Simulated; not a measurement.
# K4Ag2Sb2, r2SCAN: a self-consistent calculation at fixed positions

Program: an electronic-structure code (development build), plane waves with its own PAW datasets. The cell is strained, with displaced atoms. It was generated, and needn't be a real material.

## Input

Lengths are in Å, energies in eV and positions fractional. Keys for the starting density, mixing and convergence are left out.

```yaml
crystal:
  lattice:
    - [5.094719, 4.03377, -0.008285]
    - [5.103528, -4.044864, -0.014184]
    - [0.013515, -0.004469, -6.122875]
  atoms:
    - { symbol: K, position: [0.70081, 0.966539, 0.763737] }
    - { symbol: K, position: [0.31274, 0.024634, 0.278698] }
    - { symbol: K, position: [0.977845, 0.684311, 0.219826] }
    - { symbol: K, position: [0.020411, 0.30855, 0.741172] }
    - { symbol: Ag, position: [0.506849, 0.490279, 0.998035] }
    - { symbol: Ag, position: [0.488939, 0.475194, 0.506824] }
    - { symbol: Sb, position: [0.224561, 0.758608, 0.751505] }
    - { symbol: Sb, position: [0.773472, 0.228614, 0.259358] }
kpoints:
  mp_grid: { grid: [3, 3, 3], shift: [0.5, 0.0, 0.0] }
magnetization:
  spin_polarized: false
scf:
  occupations: { method: fermi_dirac, width: 0.0644 }
  lower_state_search: "off"
hamiltonian:
  pseudopotentials: { kind: paw }
  xc: r2scan
basis:
  ecutwfc: 500
```

## Result

- Free energy: -34379.8326 eV per cell, -4297.4791 eV per atom (its zero depends on the PAW datasets)
- Energy extrapolated to zero smearing: -34379.8326 eV per cell
- Valence electrons: 104
- k-points at the start of the run: 14
- Spin: not polarised

Electrons near each atom are the smooth valence density's integral over a sphere (radii in Å: K 1.40, Ag 1.40, Sb 1.40). The spheres may overlap, only waves up to 11 Å⁻¹ are summed, and the values aren't ionic charges.

| Atom | Electrons |
|---|---|
| K 1 | 7.85 |
| K 2 | 7.85 |
| K 3 | 7.86 |
| K 4 | 7.85 |
| Ag 5 | 18.09 |
| Ag 6 | 18.11 |
| Sb 7 | 13.24 |
| Sb 8 | 13.25 |

Long-wave Fourier components of the smooth valence density, as the integral over the cell of the density times exp(-iG·r), in electrons:

| h k l | d, Å | Re | Im |
|---|---|---|---|
| 0 1 0 | 6.339 | -22.5 | -3.33 |
| 1 0 0 | 6.326 | -20.5 | -0.13 |
| 0 0 1 | 6.123 | -0.34 | 1.18 |
| 1 1 0 | 5.099 | 42.8 | 5.01 |
| 0 1 1 | 4.413 | -14.6 | 2.49 |
| 1 0 1 | 4.403 | 13.6 | 2.69 |
| 1 0 -1 | 4.396 | -11.5 | 2.92 |
| 0 1 -1 | 4.396 | 12.1 | 5.55 |
| 1 -1 0 | 4.039 | 3.00 | -1.93 |
| 1 1 1 | 3.927 | -1.64 | 0.80 |
| 1 1 -1 | 3.910 | 1.09 | -1.44 |
| 1 -1 -1 | 3.374 | 16.9 | -1.76 |
| 1 -1 1 | 3.369 | -16.0 | 1.18 |
| 0 2 0 | 3.170 | 9.76 | 4.39 |

This state isn't known to be the ground state.
